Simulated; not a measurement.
# Ga2SiFe3Lu3, PBE: a self-consistent calculation at fixed positions

Program: an electronic-structure code (development build), plane waves with its own PAW datasets. The cell is a known structure type with other elements put in, then strained and with its atoms displaced. It was generated, and needn't be a real material.

## Input

Lengths are in Å, energies in eV and positions fractional. Keys for the starting density, mixing and convergence are left out.

```yaml
crystal:
  lattice:
    - [3.297207, 5.762287, -0.197535]
    - [-3.426566, 5.836972, 0.273451]
    - [-0.287516, 0.026756, 4.087672]
  atoms:
    - { symbol: Ga, position: [0.341988, 0.321706, 0.912062] }
    - { symbol: Ga, position: [0.665854, 0.640042, 0.985247] }
    - { symbol: Si, position: [0.021174, 0.990737, 0.499921] }
    - { symbol: Fe, position: [0.264802, 0.78449, 0.985499] }
    - { symbol: Fe, position: [0.74988, 0.003215, 0.00916] }
    - { symbol: Fe, position: [0.011409, 0.254873, 0.043463] }
    - { symbol: Lu, position: [0.588583, 0.396623, 0.53872] }
    - { symbol: Lu, position: [0.442583, 0.961901, 0.497946] }
    - { symbol: Lu, position: [0.987553, 0.541215, 0.523405] }
kpoints:
  mp_grid: { grid: [3, 3, 5], shift: [0.0, 0.5, 0.5] }
magnetization:
  spin_polarized: false
scf:
  occupations: { method: gaussian, width: 0.0346 }
  lower_state_search: "off"
hamiltonian:
  pseudopotentials: { kind: paw }
  xc: pbe
basis:
  ecutwfc: 420
```

## Result

- Free energy: -65839.9749 eV per cell, -7315.5528 eV per atom (its zero depends on the PAW datasets)
- Energy extrapolated to zero smearing: -65839.9709 eV per cell
- Valence electrons: 153
- k-points at the start of the run: 23
- Spin: not polarised

Electrons near each atom are the smooth valence density's integral over a sphere (radii in Å: Ga 1.40, Si 1.40, Fe 1.40, Lu 1.40). The spheres may overlap, only waves up to 11 Å⁻¹ are summed, and the values aren't ionic charges.

| Atom | Electrons |
|---|---|
| Ga 1 | 12.48 |
| Ga 2 | 12.57 |
| Si 3 | 3.41 |
| Fe 4 | 15.65 |
| Fe 5 | 15.50 |
| Fe 6 | 15.75 |
| Lu 7 | 23.05 |
| Lu 8 | 23.07 |
| Lu 9 | 23.08 |

Long-wave Fourier components of the smooth valence density, as its integral over the cell times exp(-iG·r), in electrons:

| h k l | d, Å | Re | Im |
|---|---|---|---|
| 0 1 0 | 5.837 | -9.98 | -4.47 |
| 1 1 0 | 5.798 | -12.6 | -12.0 |
| 1 0 0 | 5.732 | -13.7 | 4.55 |
| 0 0 1 | 4.057 | -2.46 | 10.9 |
| 0 1 1 | 3.550 | 18.9 | -8.17 |
| 1 0 -1 | 3.506 | 11.5 | 4.16 |
| 1 2 0 | 3.376 | 5.70 | -5.32 |
| 1 1 1 | 3.341 | 9.94 | 0.76 |
| 1 -1 0 | 3.337 | -20.3 | -5.50 |
| 2 1 0 | 3.315 | -22.5 | 3.09 |
| 1 1 -1 | 3.308 | 23.4 | -0.11 |
| 0 1 -1 | 3.149 | 15.2 | 10.7 |
| 1 0 1 | 3.146 | 16.0 | -10.6 |
| 0 2 0 | 2.918 | 17.8 | 19.1 |

This state isn't known to be the ground state.
